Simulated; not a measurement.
# Mo4Cd2, a composed functional: a self-consistent calculation at fixed positions

Program: an electronic-structure code (development build), plane waves with its own PAW datasets. The cell is a known structure type with other elements put in, at an estimated volume. It was generated, and needn't be a real material.

## Input

Lengths are in Å, energies in eV and positions fractional. Keys for the starting density, mixing and convergence are left out.

```yaml
crystal:
  lattice:
    - [5.57545327, 0.0, 0.0]
    - [0.0, 5.57545327, 0.0]
    - [0.0, 0.0, 3.42090122]
  atoms:
    - { symbol: Mo, position: [0.296, 0.296, 0.0] }
    - { symbol: Mo, position: [0.204, 0.796, 0.5] }
    - { symbol: Mo, position: [0.704, 0.704, 0.0] }
    - { symbol: Mo, position: [0.796, 0.204, 0.5] }
    - { symbol: Cd, position: [0.0, 0.0, 0.0] }
    - { symbol: Cd, position: [0.5, 0.5, 0.5] }
kpoints:
  mp_grid: { grid: [3, 3, 5], shift: [0.0, 0.0, 0.5] }
magnetization:
  spin_polarized: false
scf:
  occupations: { method: gaussian, width: 0.0239 }
  lower_state_search: "off"
hamiltonian:
  pseudopotentials: { kind: paw }
  xc: { exchange: { slater: 0.18, rpbe: 0.82 }, correlation: pbe }
basis:
  ecutwfc: 420
```

## Result

- Free energy: -36166.1544 eV per cell, -6027.6924 eV per atom (its zero depends on the PAW datasets)
- Energy extrapolated to zero smearing: -36166.1531 eV per cell
- Valence electrons: 96
- k-points at the start of the run: 9
- Spin: not polarised

Electrons near each atom are the smooth valence density's integral over a sphere (radii in Å: Mo 1.40, Cd 1.40). The spheres may overlap, only waves up to 11 Å⁻¹ are summed, and the values aren't ionic charges.

| Atom | Electrons |
|---|---|
| Mo 1 | 12.81 |
| Mo 2 | 12.81 |
| Mo 3 | 12.81 |
| Mo 4 | 12.81 |
| Cd 5 | 20.28 |
| Cd 6 | 20.28 |

Long-wave Fourier components of the smooth valence density, as its integral over the cell times exp(-iG·r), in electrons:

| h k l | d, Å | Re | Im |
|---|---|---|---|
| 1 1 0 | 3.942 | 34.4 | 0.00 |
| 1 -1 0 | 3.942 | 34.4 | 0.00 |
| 0 1 1 | 2.916 | 17.7 | 0.00 |
| 0 1 -1 | 2.916 | 17.7 | 0.00 |
| 1 0 1 | 2.916 | 17.7 | 0.00 |
| 1 0 -1 | 2.916 | 17.7 | 0.00 |
| 0 2 0 | 2.788 | 1.80 | 0.00 |
| 2 0 0 | 2.788 | 1.80 | 0.00 |
| 1 1 1 | 2.584 | -23.6 | 0.00 |
| 1 1 -1 | 2.584 | -23.6 | 0.00 |
| 1 -1 1 | 2.584 | 23.6 | 0.00 |
| 1 -1 -1 | 2.584 | 23.6 | 0.00 |
| 1 2 0 | 2.493 | 12.8 | 0.00 |
| 1 -2 0 | 2.493 | -12.8 | 0.00 |

This state isn't known to be the ground state.
